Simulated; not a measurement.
# La3Ga, PBE: a self-consistent calculation at fixed positions

Program: an electronic-structure code (development build), plane waves with its own PAW datasets. The cell is a known structure type with other elements put in, at an estimated volume. It was generated, and needn't be a real material.

## Input

Lengths are in Å, energies in eV and positions fractional. Keys for the starting density, mixing and convergence are left out.

```yaml
crystal:
  lattice:
    - [5.508813, 0.0, 0.0]
    - [0.0, 5.508813, 0.0]
    - [0.0, 0.0, 5.508813]
  atoms:
    - { symbol: La, position: [0.0, 0.5, 0.5] }
    - { symbol: La, position: [0.5, 0.0, 0.5] }
    - { symbol: La, position: [0.5, 0.5, 0.0] }
    - { symbol: Ga, position: [0.0, 0.0, 0.0] }
kpoints:
  mp_grid: { grid: [3, 3, 3], shift: [0.0, 0.0, 0.0] }
magnetization:
  spin_polarized: false
scf:
  occupations: { method: fermi_dirac, width: 0.0538 }
  lower_state_search: "off"
hamiltonian:
  pseudopotentials: { kind: paw }
  xc: pbe
basis:
  ecutwfc: 420
```

## Result

- Free energy: -22533.1073 eV per cell, -5633.2768 eV per atom (its zero depends on the PAW datasets)
- Energy extrapolated to zero smearing: -22533.0574 eV per cell
- Valence electrons: 46
- k-points at the start of the run: 4
- Spin: not polarised

Electrons near each atom are the smooth valence density's integral over a sphere (radii in Å: La 1.40, Ga 1.40). The spheres may overlap, only waves up to 11 Å⁻¹ are summed, and the values aren't ionic charges.

| Atom | Electrons |
|---|---|
| La 1 | 8.14 |
| La 2 | 8.14 |
| La 3 | 8.14 |
| Ga 4 | 11.63 |

Long-wave Fourier components of the smooth valence density, as its integral over the cell times exp(-iG·r), in electrons:

| h k l | d, Å | Re | Im |
|---|---|---|---|
| 0 0 1 | 5.509 | 3.72 | 0.00 |
| 0 1 0 | 5.509 | 3.72 | 0.00 |
| 1 0 0 | 5.509 | 3.72 | 0.00 |
| 0 1 1 | 3.895 | 4.71 | 0.00 |
| 0 1 -1 | 3.895 | 4.71 | 0.00 |
| 1 0 1 | 3.895 | 4.71 | 0.00 |
| 1 0 -1 | 3.895 | 4.71 | 0.00 |
| 1 1 0 | 3.895 | 4.71 | 0.00 |
| 1 -1 0 | 3.895 | 4.71 | 0.00 |
| 1 1 1 | 3.180 | 22.2 | 0.00 |
| 1 1 -1 | 3.180 | 22.2 | 0.00 |
| 1 -1 1 | 3.180 | 22.2 | 0.00 |
| 1 -1 -1 | 3.180 | 22.2 | 0.00 |
| 0 0 2 | 2.754 | 18.8 | 0.00 |

This state isn't known to be the ground state.
